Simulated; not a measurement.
# O8B4S2, revPBE: a self-consistent calculation at fixed positions

Program: an electronic-structure code (development build), plane waves with its own PAW datasets. The cell is a slab in vacuum. It was generated, and needn't be a real material.

## Input

Lengths are in Å, energies in eV and positions fractional. Keys for the starting density, mixing and convergence are left out.

```yaml
crystal:
  lattice:
    - [5.849935, 0.0, 0.0]
    - [1.335918, 4.689406, 0.0]
    - [0.0, 0.0, 21.2883512]
  atoms:
    - { symbol: O, position: [0.07223, 0.171595, 0.53755104] }
    - { symbol: O, position: [0.671984, 0.55318, 0.47524927] }
    - { symbol: O, position: [0.513005, 0.116526, 0.5269746] }
    - { symbol: O, position: [0.887702, 0.714792, 0.60072061] }
    - { symbol: B, position: [0.718656, 0.386146, 0.3992794] }
    - { symbol: B, position: [0.260078, 0.266604, 0.48483038] }
    - { symbol: B, position: [0.377796, 0.642805, 0.44334202] }
    - { symbol: B, position: [0.302917, 0.059765, 0.58927332] }
    - { symbol: S, position: [0.876247, 0.843799, 0.50491322] }
    - { symbol: S, position: [0.715539, 0.428641, 0.56503484] }
    - { symbol: O, position: [0.831426, 0.099974, 0.41466248] }
    - { symbol: O, position: [0.215543, 0.584981, 0.47526385] }
    - { symbol: O, position: [0.312656, 0.987902, 0.43466213] }
    - { symbol: O, position: [0.373524, 0.727716, 0.59950361] }
kpoints:
  mp_grid: { grid: [3, 4, 1], shift: [0.0, 0.0, 0.0] }
magnetization:
  spin_polarized: false
scf:
  occupations: { method: fermi_dirac }
  lower_state_search: "off"
hamiltonian:
  pseudopotentials: { kind: paw }
  xc: revpbe
efield:
  axis: 3
  dipole_correction: true
basis:
  ecutwfc: 420
```

## Result

- Free energy: -6967.8386 eV per cell, -497.7028 eV per atom (its zero depends on the PAW datasets)
- Energy extrapolated to zero smearing: -6967.7499 eV per cell
- Valence electrons: 72
- k-points at the start of the run: 7
- Spin: not polarised

Electrons near each atom are the smooth valence density's integral over a sphere (radii in Å: O 0.95, B 1.15, S 1.32). The spheres may overlap, only waves up to 11 Å⁻¹ are summed, and the values aren't ionic charges.

| Atom | Electrons |
|---|---|
| O 1 | 5.58 |
| O 2 | 5.55 |
| O 3 | 5.54 |
| O 4 | 5.33 |
| B 5 | 3.11 |
| B 6 | 3.30 |
| B 7 | 4.15 |
| B 8 | 2.71 |
| S 9 | 4.89 |
| S 10 | 4.92 |
| O 11 | 5.64 |
| O 12 | 6.03 |
| O 13 | 5.65 |
| O 14 | 5.50 |

Long-wave Fourier components of the smooth valence density, as its integral over the cell times exp(-iG·r), in electrons:

| h k l | d, Å | Re | Im |
|---|---|---|---|
| 0 0 1 | 21.288 | -65.5 | 3.18 |
| 0 0 2 | 10.644 | 48.3 | -4.61 |
| 0 0 3 | 7.096 | -26.5 | 3.44 |
| 1 0 0 | 5.626 | -1.79 | 0.78 |
| 1 0 1 | 5.439 | 2.54 | 0.03 |
| 1 0 -1 | 5.439 | 0.88 | -0.55 |
| 0 0 4 | 5.322 | 7.09 | -0.20 |
| 1 0 2 | 4.974 | -2.28 | -1.71 |
| 1 0 -2 | 4.974 | -0.72 | -0.36 |
| 0 1 0 | 4.689 | 2.46 | 3.32 |
| 0 1 1 | 4.580 | -6.89 | -4.21 |
| 0 1 -1 | 4.580 | 2.64 | -0.17 |
| 1 0 3 | 4.409 | 0.75 | 3.58 |
| 1 0 -3 | 4.409 | 1.72 | 1.21 |

This state isn't known to be the ground state.
